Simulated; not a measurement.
# Hg2Ag2V2O8, PBEsol: a self-consistent calculation at fixed positions

Program: an electronic-structure code (development build), plane waves with its own PAW datasets. The cell is strained, with displaced atoms. It was generated, and needn't be a real material.

## Input

Lengths are in Å, energies in eV and positions fractional. Keys for the starting density, mixing and convergence are left out.

```yaml
crystal:
  lattice:
    - [-0.05818, 5.393085, 0.196379]
    - [5.142105, -2.748431, -0.051621]
    - [0.516006, -0.256044, -7.193633]
  atoms:
    - { symbol: Hg, position: [0.030483, 0.028613, 0.527387] }
    - { symbol: Hg, position: [0.004962, 0.997183, 0.00692] }
    - { symbol: Ag, position: [0.626562, 0.290726, 0.234679] }
    - { symbol: Ag, position: [0.355937, 0.721728, 0.757148] }
    - { symbol: V, position: [0.704871, 0.39614, 0.736342] }
    - { symbol: V, position: [0.320372, 0.623487, 0.230694] }
    - { symbol: O, position: [0.339616, 0.287148, 0.768257] }
    - { symbol: O, position: [0.043398, 0.693287, 0.244452] }
    - { symbol: O, position: [0.95594, 0.759088, 0.739082] }
    - { symbol: O, position: [0.194399, 0.265988, 0.253129] }
    - { symbol: O, position: [0.486087, 0.717731, 0.469866] }
    - { symbol: O, position: [0.751212, 0.227829, 0.563976] }
    - { symbol: O, position: [0.769172, 0.247392, 0.953987] }
    - { symbol: O, position: [0.510949, 0.78875, 0.033576] }
kpoints:
  mp_grid: { grid: [4, 4, 3], shift: [0.5, 0.5, 0.5] }
magnetization:
  spin_polarized: false
scf:
  occupations: { method: fermi_dirac, width: 0.0576 }
  lower_state_search: "off"
hamiltonian:
  pseudopotentials: { kind: paw }
  xc: pbesol
basis:
  ecutwfc: 420
```

## Result

- Free energy: -52633.1589 eV per cell, -3759.5114 eV per atom (its zero depends on the PAW datasets)
- Energy extrapolated to zero smearing: -52633.1587 eV per cell
- Valence electrons: 152
- k-points at the start of the run: 24
- Spin: not polarised

Electrons near each atom are the smooth valence density's integral over a sphere (radii in Å: Hg 1.40, Ag 1.40, V 1.40, O 0.95). The spheres may overlap, only waves up to 11 Å⁻¹ are summed, and the values aren't ionic charges.

| Atom | Electrons |
|---|---|
| Hg 1 | 18.57 |
| Hg 2 | 18.40 |
| Ag 3 | 17.91 |
| Ag 4 | 18.04 |
| V 5 | 13.68 |
| V 6 | 13.80 |
| O 7 | 5.59 |
| O 8 | 5.60 |
| O 9 | 5.66 |
| O 10 | 5.60 |
| O 11 | 5.52 |
| O 12 | 5.59 |
| O 13 | 5.56 |
| O 14 | 5.66 |

Long-wave Fourier components of the smooth valence density, as its integral over the cell times exp(-iG·r), in electrons:

| h k l | d, Å | Re | Im |
|---|---|---|---|
| 0 0 1 | 7.184 | 3.63 | 3.98 |
| 0 1 0 | 5.103 | 7.54 | -1.79 |
| 1 -1 0 | 4.793 | 4.00 | 0.73 |
| 1 0 0 | 4.729 | 3.00 | -3.14 |
| 0 1 1 | 4.286 | -9.88 | 6.53 |
| 1 -1 -1 | 4.169 | -2.77 | -0.43 |
| 0 1 -1 | 4.044 | 12.1 | -1.38 |
| 1 0 -1 | 4.014 | 0.77 | -0.79 |
| 1 0 1 | 3.889 | -2.96 | 3.55 |
| 1 -1 1 | 3.827 | -2.17 | 1.18 |
| 0 0 2 | 3.592 | -21.2 | -11.8 |
| 0 1 2 | 3.026 | 42.8 | -5.33 |
| 1 -1 -2 | 3.011 | 33.4 | 18.1 |
| 1 0 -2 | 2.909 | 26.5 | 15.9 |

This state isn't known to be the ground state.
